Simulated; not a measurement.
# Re6La2, PBE: a self-consistent calculation at fixed positions

Program: an electronic-structure code (development build), plane waves with its own PAW datasets. The cell is a known structure type with other elements put in, then strained and with its atoms displaced. It was generated, and needn't be a real material.

## Input

Lengths are in Å, energies in eV and positions fractional. Keys for the starting density, mixing and convergence are left out.

```yaml
crystal:
  lattice:
    - [0.020789, 4.338652, -0.003049]
    - [4.346365, 0.020789, 0.038283]
    - [2.107775, 2.185757, -8.637512]
  atoms:
    - { symbol: Re, position: [0.754518, 0.269358, 0.487514] }
    - { symbol: Re, position: [0.264198, 0.737765, 0.481988] }
    - { symbol: Re, position: [0.510785, 0.948613, 0.022523] }
    - { symbol: Re, position: [0.976752, 0.480813, 0.005277] }
    - { symbol: Re, position: [0.341398, 0.398504, 0.252117] }
    - { symbol: Re, position: [0.63236, 0.676854, 0.725755] }
    - { symbol: La, position: [0.10983, 0.144631, 0.745608] }
    - { symbol: La, position: [0.863092, 0.842906, 0.249201] }
kpoints:
  mp_grid: { grid: [4, 4, 2], shift: [0.0, 0.0, 0.0] }
magnetization:
  spin_polarized: false
scf:
  occupations: { method: fermi_dirac }
  lower_state_search: "off"
hamiltonian:
  pseudopotentials: { kind: paw }
  xc: pbe
basis:
  ecutwfc: 420
```

## Result

- Free energy: -77699.1817 eV per cell, -9712.3977 eV per atom (its zero depends on the PAW datasets)
- Energy extrapolated to zero smearing: -77698.9549 eV per cell
- Valence electrons: 112
- k-points at the start of the run: 20
- Spin: not polarised

Electrons near each atom are the smooth valence density's integral over a sphere (radii in Å: Re 1.40, La 1.40). The spheres may overlap, only waves up to 11 Å⁻¹ are summed, and the values aren't ionic charges.

| Atom | Electrons |
|---|---|
| Re 1 | 13.44 |
| Re 2 | 13.45 |
| Re 3 | 13.41 |
| Re 4 | 13.36 |
| Re 5 | 13.50 |
| Re 6 | 13.33 |
| La 7 | 8.48 |
| La 8 | 8.70 |

Long-wave Fourier components of the smooth valence density, as its integral over the cell times exp(-iG·r), in electrons:

| h k l | d, Å | Re | Im |
|---|---|---|---|
| 0 0 1 | 8.654 | -2.51 | -5.24 |
| 0 0 2 | 4.327 | 8.48 | -3.10 |
| 0 1 0 | 4.232 | -8.75 | 5.85 |
| 1 0 1 | 4.210 | -6.54 | 1.96 |
| 1 0 0 | 4.207 | -4.80 | 2.10 |
| 0 1 1 | 4.197 | -2.49 | 4.36 |
| 0 1 -1 | 3.501 | 7.06 | -2.26 |
| 1 0 2 | 3.470 | 6.78 | 6.21 |
| 1 0 -1 | 3.465 | 9.45 | 0.59 |
| 0 1 2 | 3.442 | 5.68 | -2.37 |
| 1 1 1 | 3.085 | -8.47 | -3.44 |
| 1 -1 0 | 3.056 | -8.62 | 9.30 |
| 1 1 0 | 2.917 | -4.11 | -5.00 |
| 1 1 2 | 2.896 | 1.82 | 0.48 |

This state isn't known to be the ground state.
